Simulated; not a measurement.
# Ti2Ag2, PBE0: a self-consistent calculation at fixed positions

Program: an electronic-structure code (development build), plane waves with its own PAW datasets. The cell is a known structure type with other elements put in, at an estimated volume. It was generated, and needn't be a real material.

## Input

Lengths are in Å, energies in eV and positions fractional. Keys for the starting density, mixing and convergence are left out.

```yaml
crystal:
  lattice:
    - [2.831564, 0.0, 0.0]
    - [0.0, 2.831564, 0.0]
    - [0.0, 0.0, 8.730657]
  atoms:
    - { symbol: Ti, position: [0.0, 0.5, 0.608], spin: 1.0 }
    - { symbol: Ti, position: [0.5, 0.0, 0.392], spin: 1.0 }
    - { symbol: Ag, position: [0.0, 0.5, 0.13] }
    - { symbol: Ag, position: [0.5, 0.0, 0.87] }
kpoints:
  mp_grid: { grid: [4, 4, 1], shift: [0, 0, 0] }
magnetization:
  spin_polarized: true
scf:
  occupations: { method: fermi_dirac }
hamiltonian:
  pseudopotentials: { kind: paw }
  xc: pbe0
basis:
  ecutwfc: 420
```

## Result

The hybrid ran on the mesh above. Its free energy and density were then corrected to a 6×6×2 mesh, by adding the change that a PBE run showed between the two meshes.

- Free energy: -20184.9881 eV per cell, -5046.2470 eV per atom (its zero depends on the PAW datasets)
- Valence electrons: 62
- k-points at the start of the run: 6
- Spin: collinear
- Total spin moment of the cell: about 0.3 μB

Electrons near each atom are the smooth valence density's integral over a sphere (radii in Å: Ti 1.40, Ag 1.40). The spheres may overlap, only waves up to 11 Å⁻¹ are summed, and the values aren't ionic charges. The spin moments are the program's own, from other spheres that don't overlap.

| Atom | Electrons | Spin moment, μB |
|---|---|---|
| Ti 1 | 10.91 | 0.12 |
| Ti 2 | 10.91 | 0.12 |
| Ag 3 | 18.13 | 0.01 |
| Ag 4 | 18.13 | 0.01 |

Long-wave Fourier components of the smooth valence density, as its integral over the cell times exp(-iG·r), in electrons:

| h k l | d, Å | Re | Im |
|---|---|---|---|
| 0 0 1 | 8.731 | 7.22 | 0.00 |
| 0 0 2 | 4.365 | 2.13 | 0.00 |
| 0 0 3 | 2.910 | -13.1 | 0.00 |
| 0 1 1 | 2.693 | 0.00 | 8.78 |
| 0 1 -1 | 2.693 | 0.00 | -8.78 |
| 1 0 1 | 2.693 | 0.00 | -8.78 |
| 1 0 -1 | 2.693 | 0.00 | 8.78 |
| 0 1 2 | 2.376 | 0.00 | 31.8 |
| 0 1 -2 | 2.376 | 0.00 | -31.8 |
| 1 0 2 | 2.376 | 0.00 | -31.8 |
| 1 0 -2 | 2.376 | 0.00 | 31.8 |
| 0 0 4 | 2.183 | -28.2 | 0.00 |
| 0 1 3 | 2.030 | 0.00 | 2.19 |
| 0 1 -3 | 2.030 | 0.00 | -2.19 |

This state isn't known to be the ground state.
